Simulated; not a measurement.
# Zn8Se7, r2SCAN: a self-consistent calculation at fixed positions

Program: an electronic-structure code (development build), plane waves with its own PAW datasets. The cell is a crystal's, with a point defect. It was generated, and needn't be a real material.

## Input

Lengths are in Å, energies in eV and positions fractional. Keys for the starting density, mixing and convergence are left out.

```yaml
crystal:
  lattice:
    - [0.0, 5.67568468, 5.67568468]
    - [5.67568468, 0.0, 5.67568468]
    - [5.67568468, 5.67568468, 0.0]
  atoms:
    - { symbol: Zn, position: [0.0, 0.0, 0.0] }
    - { symbol: Zn, position: [0.0, 0.0, 0.5] }
    - { symbol: Zn, position: [0.0, 0.5, 0.0] }
    - { symbol: Zn, position: [0.0, 0.5, 0.5], spin: 0.25 }
    - { symbol: Zn, position: [0.5, 0.0, 0.0] }
    - { symbol: Zn, position: [0.5, 0.0, 0.5], spin: 0.25 }
    - { symbol: Zn, position: [0.5, 0.5, 0.0], spin: 0.25 }
    - { symbol: Zn, position: [0.5, 0.5, 0.5], spin: 0.25 }
    - { symbol: Se, position: [0.125, 0.125, 0.125] }
    - { symbol: Se, position: [0.125, 0.125, 0.625] }
    - { symbol: Se, position: [0.125, 0.625, 0.125] }
    - { symbol: Se, position: [0.125, 0.625, 0.625] }
    - { symbol: Se, position: [0.625, 0.125, 0.125] }
    - { symbol: Se, position: [0.625, 0.125, 0.625] }
    - { symbol: Se, position: [0.625, 0.625, 0.125] }
kpoints:
  mp_grid: { grid: [3, 3, 3], shift: [0.0, 0.0, 0.0] }
magnetization:
  spin_polarized: true
scf:
  occupations: { method: fermi_dirac }
hamiltonian:
  pseudopotentials: { kind: paw }
  xc: r2scan
basis:
  ecutwfc: 500
total_charge: 1
```

## Result

- Free energy: -64968.1699 eV per cell, -4331.2113 eV per atom (its zero depends on the PAW datasets)
- Energy extrapolated to zero smearing: -64968.1534 eV per cell
- Valence electrons: 207
- k-points at the start of the run: 4
- Spin: collinear, with every site's spin moment under 0.01 μB

Electrons near each atom are the smooth valence density's integral over a sphere (radii in Å: Zn 1.40, Se 1.40). The spheres may overlap, only waves up to 11 Å⁻¹ are summed, and the values aren't ionic charges.

| Atom | Electrons |
|---|---|
| Zn 1 | 11.21 |
| Zn 2 | 11.21 |
| Zn 3 | 11.21 |
| Zn 4 | 11.01 |
| Zn 5 | 11.21 |
| Zn 6 | 11.01 |
| Zn 7 | 11.01 |
| Zn 8 | 11.01 |
| Se 9 | 15.10 |
| Se 10 | 15.09 |
| Se 11 | 15.09 |
| Se 12 | 15.09 |
| Se 13 | 15.09 |
| Se 14 | 15.09 |
| Se 15 | 15.09 |

Long-wave Fourier components of the smooth valence density, as its integral over the cell times exp(-iG·r), in electrons:

| h k l | d, Å | Re | Im |
|---|---|---|---|
| 0 0 1 | 6.554 | 10.5 | -10.4 |
| 0 1 0 | 6.554 | 10.5 | -10.4 |
| 1 0 0 | 6.554 | 10.5 | -10.4 |
| 1 1 1 | 6.554 | -10.5 | -10.4 |
| 0 1 1 | 5.676 | 0.00 | 14.3 |
| 1 0 1 | 5.676 | 0.00 | 14.3 |
| 1 1 0 | 5.676 | 0.00 | 14.3 |
| 0 1 -1 | 4.013 | -12.8 | 0.00 |
| 1 0 -1 | 4.013 | -12.8 | 0.00 |
| 1 1 2 | 4.013 | 12.8 | 0.00 |
| 1 2 1 | 4.013 | 12.8 | 0.00 |
| 1 -1 0 | 4.013 | -12.8 | 0.00 |
| 2 1 1 | 4.013 | 12.8 | 0.00 |
| 0 1 2 | 3.423 | -8.33 | -8.36 |

This state isn't known to be the ground state.
